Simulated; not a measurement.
# PPbLi2, a composed functional: a self-consistent calculation at fixed positions

Program: an electronic-structure code (development build), plane waves with its own PAW datasets. The cell is a known structure type with other elements put in, at an estimated volume, with no exact symmetry. It was generated, and needn't be a real material.

## Input

Lengths are in Å, energies in eV and positions fractional. Keys for the starting density, mixing and convergence are left out.

```yaml
crystal:
  lattice:
    - [-0.08521296, 3.50984786, 3.71235903]
    - [3.46363284, 0.03104308, 3.596103]
    - [3.39877735, 3.32873634, 0.09589857]
  atoms:
    - { symbol: P, position: [0.986007, 0.050459, 0.967034] }
    - { symbol: Pb, position: [0.487804, 0.512496, 0.522755] }
    - { symbol: Li, position: [0.24502, 0.265475, 0.256909] }
    - { symbol: Li, position: [0.723521, 0.770593, 0.770447] }
kpoints:
  mp_grid: { grid: [4, 5, 5], shift: [0.0, 0.0, 0.0] }
magnetization:
  spin_polarized: false
scf:
  occupations: { method: tetrahedron }
  lower_state_search: "off"
hamiltonian:
  pseudopotentials: { kind: paw }
  xc: { exchange: { pbe: 0.34, slater: 0.66 }, correlation: pbe }
basis:
  ecutwfc: 420
```

## Result

- Free energy: -12770.1021 eV per cell, -3192.5255 eV per atom (its zero depends on the PAW datasets)
- Valence electrons: 25
- k-points at the start of the run: 51
- Spin: not polarised

Electrons near each atom are the smooth valence density's integral over a sphere (radii in Å: P 1.39, Pb 1.40, Li 1.40). The spheres may overlap, only waves up to 11 Å⁻¹ are summed, and the values aren't ionic charges.

| Atom | Electrons |
|---|---|
| P 1 | 4.02 |
| Pb 2 | 11.95 |
| Li 3 | 2.58 |
| Li 4 | 2.56 |

Long-wave Fourier components of the smooth valence density, as its integral over the cell times exp(-iG·r), in electrons:

| h k l | d, Å | Re | Im |
|---|---|---|---|
| 1 0 0 | 4.180 | -7.11 | -0.52 |
| 1 1 1 | 4.042 | -6.58 | 1.32 |
| 0 1 0 | 4.001 | -6.73 | -0.14 |
| 0 0 1 | 3.897 | -6.38 | 1.87 |
| 1 1 0 | 3.601 | 7.13 | -0.52 |
| 0 1 1 | 3.471 | 6.75 | -1.34 |
| 1 0 1 | 3.397 | 6.59 | 0.06 |
| 2 1 1 | 2.549 | 10.5 | -0.35 |
| 1 0 -1 | 2.504 | 10.0 | 1.80 |
| 1 2 1 | 2.495 | 9.92 | -2.33 |
| 1 -1 0 | 2.482 | 9.95 | 1.98 |
| 0 1 -1 | 2.400 | 9.52 | -0.12 |
| 1 1 2 | 2.377 | 9.25 | -2.04 |
| 2 1 0 | 2.202 | -4.09 | -0.41 |

This state isn't known to be the ground state.
